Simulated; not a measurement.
# Gd2H4, PBE +U: a self-consistent calculation at fixed positions

Program: an electronic-structure code (development build), plane waves with its own PAW datasets. The cell is strained, with displaced atoms. It was generated, and needn't be a real material.

## Input

Lengths are in Å, energies in eV and positions fractional. Keys for the starting density, mixing and convergence are left out.

```yaml
crystal:
  lattice:
    - [-2.681824, 0.001146, 2.756303]
    - [2.679584, -0.043892, 2.754062]
    - [-0.045038, 5.456204, -0.042746]
  atoms:
    - { symbol: Gd, position: [0.013835, 0.018143, 0.973314], spin: 7.0 }
    - { symbol: Gd, position: [0.493451, 0.543897, 0.479847], spin: 7.0 }
    - { symbol: H, position: [0.971605, 0.493234, 0.290417] }
    - { symbol: H, position: [0.529682, 0.030004, 0.756537] }
    - { symbol: H, position: [0.043024, 0.518542, 0.709696] }
    - { symbol: H, position: [0.52048, 0.99194, 0.246651] }
kpoints:
  mp_grid: { grid: [5, 5, 4], shift: [0.5, 0.0, 0.5] }
magnetization:
  spin_polarized: true
scf:
  occupations: { method: fermi_dirac }
hamiltonian:
  pseudopotentials: { kind: paw }
  xc: pbe
  hubbard:
    projectors: all-electron-ortho-atomic
    sites: [{ species: Gd, l: f, u_eff: 6.19 }]
basis:
  ecutwfc: 420
```

## Result

- Free energy: -18731.0722 eV per cell, -3121.8454 eV per atom (its zero depends on the PAW datasets)
- Energy extrapolated to zero smearing: -18731.0457 eV per cell
- Valence electrons: 40
- k-points at the start of the run: 50
- Spin: collinear
- Total spin moment of the cell: about 14.6 μB

Electrons near each atom are the smooth valence density's integral over a sphere (radii in Å: Gd 1.40, H 0.66). The spheres may overlap, only waves up to 11 Å⁻¹ are summed, and the values aren't ionic charges. The spin moments are the program's own, from other spheres that don't overlap.

| Atom | Electrons | Spin moment, μB |
|---|---|---|
| Gd 1 | 15.60 | 6.88 |
| Gd 2 | 15.68 | 6.81 |
| H 3 | 0.67 | -0.01 |
| H 4 | 0.67 | -0.01 |
| H 5 | 0.67 | -0.01 |
| H 6 | 0.67 | -0.01 |

Long-wave Fourier components of the smooth valence density, as the integral over the cell of the density times exp(-iG·r), in electrons:

| h k l | d, Å | Re | Im |
|---|---|---|---|
| 0 0 1 | 5.455 | -0.52 | 0.59 |
| 1 0 0 | 3.844 | -0.08 | -1.40 |
| 0 1 0 | 3.840 | 0.34 | 1.94 |
| 0 1 -1 | 3.175 | 20.7 | -7.26 |
| 1 0 1 | 3.144 | 21.1 | 2.67 |
| 1 0 -1 | 3.141 | 20.3 | -3.58 |
| 0 1 1 | 3.107 | 21.6 | -1.04 |
| 1 1 0 | 2.755 | 16.1 | -3.74 |
| 0 0 2 | 2.728 | 15.6 | 5.59 |
| 1 -1 0 | 2.680 | 15.6 | 3.33 |
| 1 1 -1 | 2.475 | 0.81 | -0.16 |
| 1 1 1 | 2.444 | -0.27 | 0.69 |
| 1 -1 1 | 2.422 | 0.85 | -1.99 |
| 1 -1 -1 | 2.390 | 0.40 | -2.72 |

This state isn't known to be the ground state.
